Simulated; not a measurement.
# CBr4, PBE: a self-consistent calculation at fixed positions

Program: an electronic-structure code (development build), plane waves with its own PAW datasets. The system is an isolated atom, molecule or cluster in a periodic box.

## Input

Lengths are in Å, energies in eV and positions fractional. Keys for the starting density, mixing and convergence are left out.

```yaml
crystal:
  lattice:
    - [12.992558, 0.0, 0.0]
    - [0.0, 12.899471, 0.0]
    - [0.0, 0.0, 13.182737]
  atoms:
    - { symbol: C, position: [0.479161629, 0.461071419, 0.511983438] }
    - { symbol: Br, position: [0.490473623, 0.608993934, 0.532562113] }
    - { symbol: Br, position: [0.611795353, 0.391006066, 0.51252178] }
    - { symbol: Br, position: [0.407344358, 0.429997156, 0.382604271] }
    - { symbol: Br, position: [0.388204647, 0.397852187, 0.617395729] }
kpoints:
  mp_grid: { grid: [1, 1, 1], shift: [0.0, 0.0, 0.0] }
magnetization:
  spin_polarized: false
scf:
  occupations: { method: fixed }
  lower_state_search: "off"
hamiltonian:
  pseudopotentials: { kind: paw }
  xc: pbe
basis:
  ecutwfc: 420
```

## Result

- Free energy: -11382.4610 eV per cell, -2276.4922 eV per atom (its zero depends on the PAW datasets)
- Valence electrons: 32
- k-points at the start of the run: 1
- Spin: not polarised

Electrons near each atom are the smooth valence density's integral over a sphere (radii in Å: C 1.06, Br 1.40). The spheres may overlap, only waves up to 11 Å⁻¹ are summed, and the values aren't ionic charges.

| Atom | Electrons |
|---|---|
| C 1 | 3.77 |
| Br 2 | 6.15 |
| Br 3 | 6.14 |
| Br 4 | 6.11 |
| Br 5 | 6.10 |

Long-wave Fourier components of the smooth valence density, as its integral over the cell times exp(-iG·r), in electrons:

| h k l | d, Å | Re | Im |
|---|---|---|---|
| 0 0 1 | 13.183 | -26.9 | 2.16 |
| 1 0 0 | 12.993 | -26.2 | -4.57 |
| 0 1 0 | 12.899 | -25.4 | -7.74 |
| 1 0 1 | 9.254 | 22.4 | 0.81 |
| 1 0 -1 | 9.254 | 22.0 | 4.08 |
| 0 1 1 | 9.220 | 21.6 | 4.57 |
| 0 1 -1 | 9.220 | 21.0 | 7.02 |
| 1 1 0 | 9.154 | 19.7 | 9.16 |
| 1 -1 0 | 9.154 | 22.1 | -1.13 |
| 1 1 1 | 7.519 | -17.3 | -5.47 |
| 1 1 -1 | 7.519 | -17.5 | -6.52 |
| 1 -1 1 | 7.519 | -17.9 | 2.73 |
| 1 -1 -1 | 7.519 | -17.9 | 0.15 |
| 0 0 2 | 6.591 | 15.5 | -3.66 |

This state isn't known to be the ground state.
